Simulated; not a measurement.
# Si7Re8La4, r2SCAN: a self-consistent calculation at fixed positions

Program: an electronic-structure code (development build), plane waves with its own PAW datasets. The cell is a crystal's, with a point defect. It was generated, and needn't be a real material.

## Input

Lengths are in Å, energies in eV and positions fractional. Keys for the starting density, mixing and convergence are left out.

```yaml
crystal:
  lattice:
    - [-0.041468, 8.316431, -0.112415]
    - [4.258037, -0.021187, -0.03046]
    - [2.215028, -1.947066, -10.71172]
  atoms:
    - { symbol: Si, position: [0.453369, 0.363226, 0.294176] }
    - { symbol: Si, position: [0.951483, 0.352656, 0.293005] }
    - { symbol: Si, position: [0.057981, 0.661649, 0.712787] }
    - { symbol: Re, position: [0.767227, 0.728534, 0.572321] }
    - { symbol: Re, position: [0.268869, 0.710645, 0.575865] }
    - { symbol: Re, position: [0.72755, 0.292848, 0.417047] }
    - { symbol: Re, position: [0.236818, 0.289314, 0.42668] }
    - { symbol: Re, position: [0.019777, 0.227543, 0.570451] }
    - { symbol: Re, position: [0.5149, 0.237454, 0.56702] }
    - { symbol: Re, position: [0.482736, 0.786147, 0.42264] }
    - { symbol: Re, position: [0.987217, 0.790073, 0.425443] }
    - { symbol: La, position: [0.663073, 0.909385, 0.167831] }
    - { symbol: La, position: [0.169462, 0.915627, 0.166438] }
    - { symbol: La, position: [0.837506, 0.085492, 0.822221] }
    - { symbol: La, position: [0.330398, 0.079696, 0.830786] }
    - { symbol: Si, position: [0.393805, 0.474475, 0.068785] }
    - { symbol: Si, position: [0.896209, 0.47169, 0.063874] }
    - { symbol: Si, position: [0.10429, 0.532322, 0.933417] }
    - { symbol: Si, position: [0.60853, 0.541568, 0.928819] }
kpoints:
  mp_grid: { grid: [3, 4, 2], shift: [0.0, 0.0, 0.5] }
magnetization:
  spin_polarized: false
scf:
  occupations: { method: fermi_dirac, width: 0.0214 }
  lower_state_search: "off"
hamiltonian:
  pseudopotentials: { kind: paw }
  xc: r2scan
basis:
  ecutwfc: 500
```

## Result

- Free energy: -116584.7255 eV per cell, -6136.0382 eV per atom (its zero depends on the PAW datasets)
- Energy extrapolated to zero smearing: -116584.7151 eV per cell
- Valence electrons: 192
- k-points at the start of the run: 12
- Spin: not polarised

Electrons near each atom are the smooth valence density's integral over a sphere (radii in Å: Si 1.40, Re 1.40, La 1.40). The spheres may overlap, only waves up to 11 Å⁻¹ are summed, and the values aren't ionic charges.

| Atom | Electrons |
|---|---|
| Si 1 | 3.90 |
| Si 2 | 3.76 |
| Si 3 | 3.74 |
| Re 4 | 13.68 |
| Re 5 | 13.77 |
| Re 6 | 13.86 |
| Re 7 | 13.91 |
| Re 8 | 13.84 |
| Re 9 | 13.75 |
| Re 10 | 13.90 |
| Re 11 | 13.85 |
| La 12 | 8.22 |
| La 13 | 8.23 |
| La 14 | 8.21 |
| La 15 | 8.20 |
| Si 16 | 3.42 |
| Si 17 | 3.42 |
| Si 18 | 3.48 |
| Si 19 | 3.22 |

Long-wave Fourier components of the smooth valence density, as its integral over the cell times exp(-iG·r), in electrons:

| h k l | d, Å | Re | Im |
|---|---|---|---|
| 0 0 1 | 10.721 | -72.1 | -4.79 |
| 1 0 0 | 8.203 | 2.33 | -2.42 |
| 1 0 -1 | 7.104 | -1.76 | -3.77 |
| 1 0 1 | 6.051 | 1.76 | 4.81 |
| 0 0 2 | 5.360 | 41.9 | 3.11 |
| 1 0 -2 | 4.870 | -1.21 | 1.13 |
| 0 1 1 | 4.188 | 10.6 | 2.57 |
| 1 0 2 | 4.183 | -3.40 | -2.50 |
| 0 1 0 | 4.165 | 7.45 | -1.01 |
| 2 0 0 | 4.102 | -4.91 | 0.32 |
| 2 0 -1 | 4.061 | 6.46 | 2.06 |
| 1 -1 -1 | 3.791 | -1.40 | 0.35 |
| 1 1 0 | 3.751 | 0.61 | 2.04 |
| 0 1 2 | 3.681 | -1.52 | 0.61 |

This state isn't known to be the ground state.
